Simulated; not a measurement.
# Co8B2Tb2, a composed functional: a self-consistent calculation at fixed positions

Program: an electronic-structure code (development build), plane waves with its own PAW datasets. The cell is a slab in vacuum. It was generated, and needn't be a real material.

## Input

Lengths are in Å, energies in eV and positions fractional. Keys for the starting density, mixing and convergence are left out.

```yaml
crystal:
  lattice:
    - [5.190698, 0.0, 0.0]
    - [-2.77169, 8.453311, 0.0]
    - [0.0, 0.0, 20.26429731]
  atoms:
    - { symbol: Co, position: [0.194115, 0.079766, 0.4572361] }
    - { symbol: Co, position: [0.373398, 0.28489, 0.58054307] }
    - { symbol: B, position: [0.033249, 0.681415, 0.56397601] }
    - { symbol: B, position: [0.505824, 0.636076, 0.4892688] }
    - { symbol: Co, position: [0.234142, 0.992575, 0.57396464] }
    - { symbol: Co, position: [0.373972, 0.821904, 0.47094269] }
    - { symbol: Co, position: [0.859497, 0.829674, 0.47974755] }
    - { symbol: Co, position: [0.766369, 0.477317, 0.55452181] }
    - { symbol: Co, position: [0.202846, 0.483831, 0.55056058] }
    - { symbol: Co, position: [0.382079, 0.393475, 0.47645163] }
    - { symbol: Tb, position: [0.828831, 0.155843, 0.51089593] }
    - { symbol: Tb, position: [0.907342, 0.549981, 0.41945693] }
kpoints:
  mp_grid: { grid: [4, 2, 1], shift: [0.5, 0.5, 0.0] }
magnetization:
  spin_polarized: false
scf:
  occupations: { method: cold, width: 0.2505 }
  lower_state_search: "off"
hamiltonian:
  pseudopotentials: { kind: paw }
  xc: { exchange: b88, correlation: none }
efield:
  axis: 3
  dipole_correction: true
basis:
  ecutwfc: 420
```

## Result

- Free energy: -60822.9449 eV per cell, -5068.5787 eV per atom (its zero depends on the PAW datasets)
- Energy extrapolated to zero smearing: -60823.1032 eV per cell
- Valence electrons: 180
- k-points at the start of the run: 4
- Spin: not polarised

Electrons near each atom are the smooth valence density's integral over a sphere (radii in Å: Co 1.39, B 1.15, Tb 1.40). The spheres may overlap, only waves up to 11 Å⁻¹ are summed, and the values aren't ionic charges.

| Atom | Electrons |
|---|---|
| Co 1 | 16.42 |
| Co 2 | 16.54 |
| B 3 | 2.48 |
| B 4 | 2.74 |
| Co 5 | 16.16 |
| Co 6 | 16.44 |
| Co 7 | 16.54 |
| Co 8 | 16.87 |
| Co 9 | 17.05 |
| Co 10 | 17.01 |
| Tb 11 | 16.89 |
| Tb 12 | 16.81 |

Long-wave Fourier components of the smooth valence density, as its integral over the cell times exp(-iG·r), in electrons:

| h k l | d, Å | Re | Im |
|---|---|---|---|
| 0 0 1 | 20.264 | -169 | 7.74 |
| 0 0 2 | 10.132 | 138 | -13.0 |
| 0 1 0 | 8.453 | -12.9 | -12.6 |
| 0 1 1 | 7.802 | 22.9 | 10.3 |
| 0 1 -1 | 7.802 | -1.47 | 12.2 |
| 0 0 3 | 6.755 | -95.6 | 13.9 |
| 0 1 2 | 6.491 | -26.4 | -3.92 |
| 0 1 -2 | 6.491 | 16.5 | -10.8 |
| 0 1 3 | 5.277 | 23.4 | -6.07 |
| 0 1 -3 | 5.277 | -28.6 | 10.5 |
| 0 0 4 | 5.066 | 51.3 | -9.88 |
| 1 -1 0 | 4.990 | 17.6 | -28.0 |
| 1 0 0 | 4.932 | 9.84 | -27.0 |
| 1 -1 1 | 4.846 | -14.0 | 26.6 |

This state isn't known to be the ground state.
